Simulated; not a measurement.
# Bi2Cl4Cu2S2, a composed functional: a self-consistent calculation at fixed positions

Program: an electronic-structure code (development build), plane waves with its own PAW datasets. The cell is a slab in vacuum. It was generated, and needn't be a real material.

## Input

Lengths are in Å, energies in eV and positions fractional. Keys for the starting density, mixing and convergence are left out.

```yaml
crystal:
  lattice:
    - [10.604149, 0.0, 0.0]
    - [0.538907, -3.893589, 0.0]
    - [0.0, 0.0, 21.55362069]
  atoms:
    - { symbol: Bi, position: [0.525641, 0.162709, 0.53533531] }
    - { symbol: Bi, position: [0.911985, 0.450292, 0.6056347] }
    - { symbol: Cl, position: [0.29048, 0.237827, 0.48505475] }
    - { symbol: Cl, position: [0.768845, 0.485967, 0.51146122] }
    - { symbol: Cl, position: [0.524417, 0.575927, 0.4084156] }
    - { symbol: Cl, position: [0.044992, 0.347612, 0.3943653] }
    - { symbol: Cu, position: [0.219925, 0.747286, 0.57784788] }
    - { symbol: Cu, position: [0.873449, 0.930901, 0.44005843] }
    - { symbol: S, position: [0.423137, 0.706061, 0.60008382] }
    - { symbol: S, position: [0.00638, 0.910777, 0.54514585] }
kpoints:
  mp_grid: { grid: [2, 5, 1], shift: [0.0, 0.0, 0.0] }
magnetization:
  spin_polarized: false
scf:
  occupations: { method: fermi_dirac }
  lower_state_search: "off"
hamiltonian:
  pseudopotentials: { kind: paw }
  xc:
    exchange: { pbe: { weight: 1.0, kappa: 1.22, mu: 0.2664 } }
    correlation: lda
efield:
  axis: 3
  dipole_correction: true
basis:
  ecutwfc: 420
```

## Result

- Free energy: -44851.1770 eV per cell, -4485.1177 eV per atom (its zero depends on the PAW datasets)
- Energy extrapolated to zero smearing: -44851.1127 eV per cell
- Valence electrons: 108
- k-points at the start of the run: 6
- Spin: not polarised

Electrons near each atom are the smooth valence density's integral over a sphere (radii in Å: Bi 1.40, Cl 1.28, Cu 1.40, S 1.32). The spheres may overlap, only waves up to 11 Å⁻¹ are summed, and the values aren't ionic charges.

| Atom | Electrons |
|---|---|
| Bi 1 | 12.61 |
| Bi 2 | 12.80 |
| Cl 3 | 6.16 |
| Cl 4 | 6.27 |
| Cl 5 | 6.07 |
| Cl 6 | 6.06 |
| Cu 7 | 18.35 |
| Cu 8 | 17.86 |
| S 9 | 5.42 |
| S 10 | 5.36 |

Long-wave Fourier components of the smooth valence density, as its integral over the cell times exp(-iG·r), in electrons:

| h k l | d, Å | Re | Im |
|---|---|---|---|
| 0 0 1 | 21.554 | -95.6 | 11.0 |
| 0 0 2 | 10.777 | 63.6 | -17.7 |
| 1 0 0 | 10.504 | 13.9 | 0.80 |
| 1 0 1 | 9.442 | -2.56 | -1.60 |
| 1 0 -1 | 9.442 | -19.1 | -0.69 |
| 1 0 2 | 7.522 | -12.2 | 4.15 |
| 1 0 -2 | 7.522 | 18.7 | 0.22 |
| 0 0 3 | 7.184 | -24.5 | 18.0 |
| 1 0 3 | 5.930 | 25.8 | -8.75 |
| 1 0 -3 | 5.930 | -14.5 | 1.13 |
| 0 0 4 | 5.388 | -8.51 | -13.0 |
| 2 0 0 | 5.252 | 7.12 | 20.3 |
| 2 0 1 | 5.103 | -5.99 | -22.5 |
| 2 0 -1 | 5.103 | -3.74 | -13.0 |

This state isn't known to be the ground state.
